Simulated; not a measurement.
# Cl6Y2, a composed functional: a self-consistent calculation at fixed positions

Program: an electronic-structure code (development build), plane waves with its own PAW datasets. The cell is strained, with displaced atoms. It was generated, and needn't be a real material.

## Input

Lengths are in Å, energies in eV and positions fractional. Keys for the starting density, mixing and convergence are left out.

```yaml
crystal:
  lattice:
    - [3.600695, 6.111833, -0.081681]
    - [3.615223, -6.120253, -0.000975]
    - [2.478396, 0.03783, -6.177698]
  atoms:
    - { symbol: Cl, position: [0.209422, 0.225232, 0.773258] }
    - { symbol: Cl, position: [0.847742, 0.819689, 0.211015] }
    - { symbol: "Y", position: [0.144722, 0.816567, 0.977232] }
    - { symbol: "Y", position: [0.824717, 0.137383, 0.02971] }
    - { symbol: Cl, position: [0.401564, 0.094439, 0.249105] }
    - { symbol: Cl, position: [0.910972, 0.626861, 0.739658] }
    - { symbol: Cl, position: [0.569042, 0.941733, 0.748101] }
    - { symbol: Cl, position: [0.064571, 0.416006, 0.23648] }
kpoints:
  mp_grid: { grid: [2, 2, 2], shift: [0, 0, 0] }
magnetization:
  spin_polarized: false
scf:
  occupations: { method: fermi_dirac, width: 0.0695 }
hamiltonian:
  pseudopotentials: { kind: paw }
  xc:
    exchange: pbe
    correlation: pbe
    exx: { coeff: 0.299, omega: 0.15 }
basis:
  ecutwfc: 420
```

## Result

The hybrid ran on the mesh above. Its free energy and density were then corrected to a 3×3×3 mesh, by adding the change that a PBE run showed between the two meshes.

- Free energy: -14202.8387 eV per cell, -1775.3548 eV per atom (its zero depends on the PAW datasets)
- Valence electrons: 64
- k-points at the start of the run: 8
- Spin: not polarised

Electrons near each atom are the smooth valence density's integral over a sphere (radii in Å: Cl 1.28, Y 1.40). The spheres may overlap, only waves up to 11 Å⁻¹ are summed, and the values aren't ionic charges.

| Atom | Electrons |
|---|---|
| Cl 1 | 6.26 |
| Cl 2 | 6.40 |
| Y 3 | 8.77 |
| Y 4 | 8.64 |
| Cl 5 | 6.19 |
| Cl 6 | 6.22 |
| Cl 7 | 6.23 |
| Cl 8 | 6.23 |

Long-wave Fourier components of the smooth valence density, as its integral over the cell times exp(-iG·r), in electrons:

| h k l | d, Å | Re | Im |
|---|---|---|---|
| 0 0 1 | 6.149 | 19.3 | -0.14 |
| 1 -1 0 | 6.116 | -6.53 | -2.64 |
| 0 1 0 | 5.871 | 13.4 | 0.81 |
| 1 0 0 | 5.836 | 14.0 | -0.32 |
| 1 0 1 | 5.215 | 10.6 | -1.95 |
| 0 1 1 | 5.190 | 4.81 | 0.71 |
| 1 -1 1 | 4.365 | -2.73 | 1.09 |
| 1 -1 -1 | 4.308 | -5.32 | 0.23 |
| 0 1 -1 | 3.681 | 10.1 | 1.26 |
| 1 0 -1 | 3.655 | 6.64 | 2.52 |
| 1 1 1 | 3.556 | 13.9 | 1.41 |
| 1 -2 0 | 3.489 | -12.9 | 1.53 |
| 2 -1 0 | 3.467 | -6.37 | -1.30 |
| 2 -1 1 | 3.335 | 11.8 | 3.82 |

This state isn't known to be the ground state.
